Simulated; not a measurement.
# As4Eu2Mn4, r2SCAN: a self-consistent calculation at fixed positions

Program: an electronic-structure code (development build), plane waves with its own PAW datasets. The cell matches entry 1525184 of the Crystallography Open Database, at 0.983 times its volume per atom.

## Input

Lengths are in Å, energies in eV and positions fractional. Keys for the starting density, mixing and convergence are left out.

```yaml
crystal:
  lattice:
    - [8.52448327, 0.0, 0.0]
    - [-2.13112082, 3.69120863, 0.0]
    - [0.0, 0.0, 7.18327404]
  atoms:
    - { symbol: As, position: [0.16665, 0.6667, 0.26], spin: 0.0 }
    - { symbol: As, position: [0.66665, 0.6667, 0.26], spin: 0.0 }
    - { symbol: As, position: [0.33335, 0.3333, 0.74], spin: 0.0 }
    - { symbol: As, position: [0.83335, 0.3333, 0.74], spin: 0.0 }
    - { symbol: Eu, position: [0.0, 0.0, 0.0], spin: 7.0 }
    - { symbol: Eu, position: [0.5, 0.0, 0.0], spin: 7.0 }
    - { symbol: Mn, position: [0.16665, 0.6667, 0.62], spin: 4.5 }
    - { symbol: Mn, position: [0.66665, 0.6667, 0.62], spin: 4.5 }
    - { symbol: Mn, position: [0.33335, 0.3333, 0.38], spin: 4.5 }
    - { symbol: Mn, position: [0.83335, 0.3333, 0.38], spin: 4.5 }
kpoints:
  mp_grid: { grid: [3, 5, 3], shift: [0.5, 0.0, 0.0] }
magnetization:
  spin_polarized: true
scf:
  occupations: { method: fermi_dirac }
hamiltonian:
  pseudopotentials: { kind: paw }
  xc: r2scan
basis:
  ecutwfc: 500
```

## Result

- Free energy: -52644.1990 eV per cell, -5264.4199 eV per atom (its zero depends on the PAW datasets)
- Energy extrapolated to zero smearing: -52644.1320 eV per cell
- Valence electrons: 154
- k-points at the start of the run: 23 (the crystal's symmetry wasn't imposed)
- Spin: collinear
- Total spin moment of the cell: about 13.8 μB

Electrons near each atom are the smooth valence density's integral over a sphere (radii in Å: As 1.40, Eu 1.40, Mn 1.40). The spheres may overlap, only waves up to 11 Å⁻¹ are summed, and the values aren't ionic charges. The spin moments are the program's own, from other spheres that don't overlap.

| Atom | Electrons | Spin moment, μB |
|---|---|---|
| As 1 | 14.31 | -0.02 |
| As 2 | 14.31 | -0.02 |
| As 3 | 14.32 | -0.03 |
| As 4 | 14.32 | -0.03 |
| Eu 5 | 14.81 | 6.78 |
| Eu 6 | 14.81 | 6.78 |
| Mn 7 | 14.07 | 4.12 |
| Mn 8 | 14.07 | 4.12 |
| Mn 9 | 14.07 | -4.11 |
| Mn 10 | 14.07 | -4.11 |

Long-wave Fourier components of the smooth valence density, as its integral over the cell times exp(-iG·r), in electrons:

| h k l | d, Å | Re | Im |
|---|---|---|---|
| 0 0 1 | 7.183 | -13.9 | -0.04 |
| 2 -1 0 | 3.691 | -23.1 | -0.02 |
| 2 0 0 | 3.691 | -23.1 | 0.02 |
| 0 1 0 | 3.691 | -23.1 | -0.02 |
| 0 0 2 | 3.592 | -19.5 | -0.01 |
| 2 -1 1 | 3.283 | 49.5 | -0.01 |
| 2 -1 -1 | 3.283 | 26.8 | 0.00 |
| 2 0 1 | 3.283 | 26.7 | 0.00 |
| 2 0 -1 | 3.283 | 49.5 | 0.01 |
| 0 1 1 | 3.283 | 49.5 | -0.01 |
| 0 1 -1 | 3.283 | 26.7 | 0.00 |
| 2 -1 2 | 2.574 | 61.9 | 0.02 |
| 2 -1 -2 | 2.574 | 5.22 | 0.00 |
| 2 0 2 | 2.574 | 5.19 | -0.01 |

This state isn't known to be the ground state.
